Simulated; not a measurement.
# Au2Ho, r2SCAN: a self-consistent calculation at fixed positions

Program: an electronic-structure code (development build), plane waves with its own PAW datasets. The cell matches entry 1510419 of the Crystallography Open Database, at 0.981 times its volume per atom.

## Input

Lengths are in Å, energies in eV and positions fractional. Keys for the starting density, mixing and convergence are left out.

```yaml
crystal:
  lattice:
    - [-1.82702797, 1.82702797, 4.44210771]
    - [1.82702797, -1.82702797, 4.44210771]
    - [1.82702797, 1.82702797, -4.44210771]
  atoms:
    - { symbol: Au, position: [0.333, 0.333, 0.0] }
    - { symbol: Au, position: [0.667, 0.667, 0.0] }
    - { symbol: Ho, position: [0.0, 0.0, 0.0] }
kpoints:
  mp_grid: { grid: [5, 5, 7], shift: [0.0, 0.0, 0.0] }
magnetization:
  spin_polarized: false
scf:
  occupations: { method: fermi_dirac }
  lower_state_search: standard
hamiltonian:
  pseudopotentials: { kind: paw }
  xc: r2scan
basis:
  ecutwfc: 500
```

## Result

- Free energy: -37657.4252 eV per cell, -12552.4751 eV per atom (its zero depends on the PAW datasets)
- Energy extrapolated to zero smearing: -37657.2264 eV per cell
- Valence electrons: 59
- k-points at the start of the run: 88 (the crystal's symmetry wasn't imposed)
- Spin: not polarised

Electrons near each atom are the smooth valence density's integral over a sphere (radii in Å: Au 1.40, Ho 1.40). The spheres may overlap, only waves up to 11 Å⁻¹ are summed, and the values aren't ionic charges.

| Atom | Electrons |
|---|---|
| Au 1 | 17.97 |
| Au 2 | 17.97 |
| Ho 3 | 19.01 |

Long-wave Fourier components of the smooth valence density, as its integral over the cell times exp(-iG·r), in electrons:

| h k l | d, Å | Re | Im |
|---|---|---|---|
| 1 1 -1 | 4.442 | 1.50 | 0.00 |
| 0 1 0 | 3.379 | 1.70 | 0.00 |
| 0 1 -1 | 3.379 | 1.70 | 0.00 |
| 1 0 0 | 3.379 | 1.70 | 0.00 |
| 1 0 -1 | 3.379 | 1.70 | 0.00 |
| 0 0 1 | 2.584 | 32.3 | 0.00 |
| 1 -1 0 | 2.584 | 32.3 | 0.00 |
| 1 2 -2 | 2.301 | 28.3 | 0.00 |
| 1 2 -1 | 2.301 | 28.4 | 0.00 |
| 2 1 -2 | 2.301 | 28.3 | 0.00 |
| 2 1 -1 | 2.301 | 28.3 | 0.00 |
| 0 2 -1 | 2.233 | 2.23 | 0.00 |
| 1 1 0 | 2.233 | 2.23 | 0.00 |
| 1 1 -2 | 2.233 | 2.23 | 0.00 |

This state isn't known to be the ground state.
